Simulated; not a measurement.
# F12Sb2Ba, PBE: a self-consistent calculation at fixed positions

Program: an electronic-structure code (development build), plane waves with its own PAW datasets. The cell matches entry 1536716 of the Crystallography Open Database, at 1.045 times its volume per atom.

## Input

Lengths are in Å, energies in eV and positions fractional. Keys for the starting density, mixing and convergence are left out.

```yaml
crystal:
  lattice:
    - [4.957193, 0.0, 0.0]
    - [-2.297469, 4.608007, 0.0]
    - [-1.557807, -3.259022, 7.974535]
  atoms:
    - { symbol: F, position: [0.297, 0.864, 0.515] }
    - { symbol: Sb, position: [0.898, 0.617, 0.395] }
    - { symbol: Sb, position: [0.578, 0.264, 0.896] }
    - { symbol: F, position: [0.18, 0.017, 0.771] }
    - { symbol: F, position: [0.797, 0.852, 0.515] }
    - { symbol: F, position: [0.477, 0.5, 0.021] }
    - { symbol: F, position: [0.633, 0.482, 0.771] }
    - { symbol: F, position: [0.679, 0.029, 0.771] }
    - { symbol: F, position: [0.999, 0.382, 0.27] }
    - { symbol: F, position: [0.501, 0.37, 0.27] }
    - { symbol: F, position: [0.522, 0.047, 0.021] }
    - { symbol: F, position: [0.953, 0.835, 0.27] }
    - { symbol: F, position: [0.975, 0.511, 0.021] }
    - { symbol: Ba, position: [0.0, 0.0, 0.0] }
    - { symbol: F, position: [0.843, 0.4, 0.515] }
kpoints:
  mp_grid: { grid: [4, 4, 3], shift: [0.0, 0.5, 0.5] }
magnetization:
  spin_polarized: false
scf:
  occupations: { method: fermi_dirac }
  lower_state_search: "off"
hamiltonian:
  pseudopotentials: { kind: paw }
  xc: pbe
basis:
  ecutwfc: 420
```

## Result

- Free energy: -28611.0806 eV per cell, -1907.4054 eV per atom (its zero depends on the PAW datasets)
- Energy extrapolated to zero smearing: -28611.0806 eV per cell
- Valence electrons: 124
- k-points at the start of the run: 24
- Spin: not polarised

Electrons near each atom are the smooth valence density's integral over a sphere (radii in Å: F 0.96, Sb 1.40, Ba 1.40). The spheres may overlap, only waves up to 11 Å⁻¹ are summed, and the values aren't ionic charges.

| Atom | Electrons |
|---|---|
| F 1 | 6.91 |
| Sb 2 | 17.41 |
| Sb 3 | 17.25 |
| F 4 | 6.92 |
| F 5 | 6.92 |
| F 6 | 6.92 |
| F 7 | 6.90 |
| F 8 | 6.91 |
| F 9 | 6.93 |
| F 10 | 6.93 |
| F 11 | 6.94 |
| F 12 | 6.92 |
| F 13 | 6.93 |
| Ba 14 | 7.63 |
| F 15 | 6.92 |

Long-wave Fourier components of the smooth valence density, as the integral over the cell of the density times exp(-iG·r), in electrons:

| h k l | d, Å | Re | Im |
|---|---|---|---|
| 0 0 1 | 7.974 | 7.96 | -0.97 |
| 0 1 -1 | 4.543 | -5.74 | -39.7 |
| 1 0 -1 | 4.351 | -17.5 | 15.3 |
| 1 -1 0 | 4.291 | -4.97 | -34.7 |
| 0 1 0 | 4.266 | -6.60 | -4.78 |
| 1 0 0 | 4.178 | 3.73 | 24.1 |
| 0 0 2 | 3.987 | 10.9 | 21.4 |
| 1 -1 1 | 3.835 | 3.35 | -0.55 |
| 1 -1 -1 | 3.724 | 2.58 | 3.32 |
| 0 1 -2 | 3.692 | -6.29 | 15.6 |
| 1 0 -2 | 3.540 | 10.7 | 1.93 |
| 0 1 1 | 3.280 | 9.78 | -3.52 |
| 1 0 1 | 3.276 | -20.3 | -22.2 |
| 1 -1 2 | 2.973 | 3.30 | -0.24 |

This state isn't known to be the ground state.
